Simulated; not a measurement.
# Mn2Rh4Sn2Au4, a composed functional +U: a self-consistent calculation at fixed positions

Program: an electronic-structure code (development build), plane waves with its own PAW datasets. The cell is a stack of two films. It was generated, and needn't be a real material.

## Input

Lengths are in Å, energies in eV and positions fractional. Keys for the starting density, mixing and convergence are left out.

```yaml
crystal:
  lattice:
    - [6.220573, 0.036035, -0.00538]
    - [-0.02548, -4.373699, -0.00247]
    - [-0.007173, 0.004658, 8.155935]
  atoms:
    - { symbol: Mn, position: [0.9664, 0.264312, 0.141826], spin: 4.5 }
    - { symbol: Mn, position: [0.458119, 0.783515, 0.434431], spin: -4.5 }
    - { symbol: Rh, position: [0.208508, 0.787205, 0.143873], spin: 1.0 }
    - { symbol: Rh, position: [0.71789, 0.27454, 0.427899], spin: -1.0 }
    - { symbol: Rh, position: [0.715913, 0.772351, 0.14915], spin: 1.0 }
    - { symbol: Rh, position: [0.225011, 0.274502, 0.42196], spin: -1.0 }
    - { symbol: Sn, position: [0.465225, 0.291923, 0.146423], spin: 0.0 }
    - { symbol: Sn, position: [0.957315, 0.779085, 0.437509], spin: 0.0 }
    - { symbol: Au, position: [0.613197, 0.274531, 0.705666], spin: 0.0 }
    - { symbol: Au, position: [0.362998, 0.777052, 0.891536], spin: 0.0 }
    - { symbol: Au, position: [0.108433, 0.291597, 0.704554], spin: 0.0 }
    - { symbol: Au, position: [0.870744, 0.79261, 0.889838], spin: 0.0 }
kpoints:
  mp_grid: { grid: [3, 4, 3], shift: [0.0, 0.0, 0.5] }
magnetization:
  spin_polarized: true
scf:
  occupations: { method: fermi_dirac }
hamiltonian:
  pseudopotentials: { kind: paw }
  xc:
    exchange: { pbe: { weight: 1.0, kappa: 1.229, mu: 0.1764 } }
    correlation: lda
  hubbard:
    projectors: all-electron-ortho-atomic
    sites: [{ species: Mn, l: d, u_eff: 6.63 }]
basis:
  ecutwfc: 420
```

## Result

- Free energy: -98331.2395 eV per cell, -8194.2700 eV per atom (its zero depends on the PAW datasets)
- Energy extrapolated to zero smearing: -98331.1583 eV per cell
- Valence electrons: 202
- k-points at the start of the run: 19
- Spin: collinear

Electrons near each atom are the smooth valence density's integral over a sphere (radii in Å: Mn 1.40, Rh 1.40, Sn 1.40, Au 1.40). The spheres may overlap, only waves up to 11 Å⁻¹ are summed, and the values aren't ionic charges. The spin moments are the program's own, from other spheres that don't overlap.

| Atom | Electrons | Spin moment, μB |
|---|---|---|
| Mn 1 | 14.05 | 4.46 |
| Mn 2 | 14.02 | -4.48 |
| Rh 3 | 16.60 | -0.01 |
| Rh 4 | 16.52 | 0.00 |
| Rh 5 | 16.55 | 0.00 |
| Rh 6 | 16.48 | 0.01 |
| Sn 7 | 12.44 | 0.00 |
| Sn 8 | 12.38 | 0.00 |
| Au 9 | 17.88 | -0.01 |
| Au 10 | 17.99 | 0.00 |
| Au 11 | 17.85 | 0.00 |
| Au 12 | 17.95 | 0.02 |

Long-wave Fourier components of the smooth valence density, as its integral over the cell times exp(-iG·r), in electrons:

| h k l | d, Å | Re | Im |
|---|---|---|---|
| 0 0 1 | 8.156 | 0.32 | -14.9 |
| 1 0 0 | 6.220 | 0.98 | -0.23 |
| 1 0 -1 | 4.950 | 4.25 | -0.59 |
| 1 0 1 | 4.942 | 3.66 | -0.14 |
| 0 1 0 | 4.373 | 1.85 | -0.32 |
| 0 0 2 | 4.078 | -0.42 | 3.37 |
| 0 1 -1 | 3.856 | -2.58 | 36.7 |
| 0 1 1 | 3.853 | 15.9 | 31.7 |
| 1 -1 0 | 3.597 | -0.50 | 3.50 |
| 1 1 0 | 3.558 | 2.54 | -1.97 |
| 1 0 -2 | 3.413 | -3.40 | 3.46 |
| 1 0 2 | 3.408 | 0.11 | -5.32 |
| 1 -1 -1 | 3.292 | 1.69 | 2.51 |
| 1 -1 1 | 3.291 | 2.62 | -2.71 |

This state isn't known to be the ground state.
